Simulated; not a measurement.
# Re2Mn2Ga2O8, r2SCAN: a self-consistent calculation at fixed positions

Program: an electronic-structure code (development build), plane waves with its own PAW datasets. The cell is a known structure type with other elements put in, then strained and with its atoms displaced. It was generated, and needn't be a real material.

## Input

Lengths are in Å, energies in eV and positions fractional. Keys for the starting density, mixing and convergence are left out.

```yaml
crystal:
  lattice:
    - [2.999741, 4.545287, 0.122764]
    - [2.91155, -4.487337, -0.159053]
    - [0.040196, -0.205115, -6.558566]
  atoms:
    - { symbol: Re, position: [0.325766, 0.687425, 0.257054] }
    - { symbol: Re, position: [0.715183, 0.361247, 0.751909] }
    - { symbol: Mn, position: [0.99671, 0.996423, 0.506063] }
    - { symbol: Mn, position: [0.019634, 0.032235, 0.98263] }
    - { symbol: Ga, position: [0.666438, 0.391571, 0.221916] }
    - { symbol: Ga, position: [0.351835, 0.637453, 0.726755] }
    - { symbol: O, position: [0.687544, 0.770457, 0.741456] }
    - { symbol: O, position: [0.264406, 0.242765, 0.24077] }
    - { symbol: O, position: [0.75249, 0.738163, 0.243582] }
    - { symbol: O, position: [0.230526, 0.289524, 0.738082] }
    - { symbol: O, position: [0.195271, 0.726426, 0.524901] }
    - { symbol: O, position: [0.736666, 0.234653, 0.028568] }
    - { symbol: O, position: [0.745123, 0.268392, 0.463707] }
    - { symbol: O, position: [0.225216, 0.734557, 0.957923] }
kpoints:
  mp_grid: { grid: [4, 4, 3], shift: [0.5, 0.0, 0.5] }
magnetization:
  spin_polarized: false
scf:
  occupations: { method: fermi_dirac }
  lower_state_search: "off"
hamiltonian:
  pseudopotentials: { kind: paw }
  xc: r2scan
basis:
  ecutwfc: 500
```

## Result

- Free energy: -41684.4972 eV per cell, -2977.4641 eV per atom (its zero depends on the PAW datasets)
- Energy extrapolated to zero smearing: -41684.2509 eV per cell
- Valence electrons: 134
- k-points at the start of the run: 24
- Spin: not polarised

Electrons near each atom are the smooth valence density's integral over a sphere (radii in Å: Re 1.40, Mn 1.40, Ga 1.40, O 0.95). The spheres may overlap, only waves up to 11 Å⁻¹ are summed, and the values aren't ionic charges.

| Atom | Electrons |
|---|---|
| Re 1 | 13.42 |
| Re 2 | 13.51 |
| Mn 3 | 14.04 |
| Mn 4 | 14.07 |
| Ga 5 | 13.98 |
| Ga 6 | 14.69 |
| O 7 | 5.77 |
| O 8 | 5.60 |
| O 9 | 5.72 |
| O 10 | 5.74 |
| O 11 | 5.84 |
| O 12 | 5.85 |
| O 13 | 5.74 |
| O 14 | 5.68 |

Long-wave Fourier components of the smooth valence density, as its integral over the cell times exp(-iG·r), in electrons:

| h k l | d, Å | Re | Im |
|---|---|---|---|
| 0 0 1 | 6.549 | -0.39 | 2.16 |
| 1 0 0 | 4.989 | 5.88 | 0.31 |
| 0 1 0 | 4.898 | -4.39 | 0.95 |
| 1 -1 0 | 4.509 | 5.87 | 1.81 |
| 1 0 -1 | 4.014 | -3.42 | -1.40 |
| 0 1 1 | 4.010 | 0.12 | -5.87 |
| 1 0 1 | 3.925 | 1.25 | 4.26 |
| 0 1 -1 | 3.840 | 1.62 | -5.06 |
| 1 -1 -1 | 3.827 | 9.22 | -1.91 |
| 1 -1 1 | 3.610 | -9.30 | -1.07 |
| 0 0 2 | 3.274 | -15.6 | -4.16 |
| 1 1 0 | 2.955 | 51.3 | -6.72 |
| 0 1 2 | 2.780 | 37.7 | 0.25 |
| 1 0 -2 | 2.768 | 35.0 | -5.53 |

This state isn't known to be the ground state.
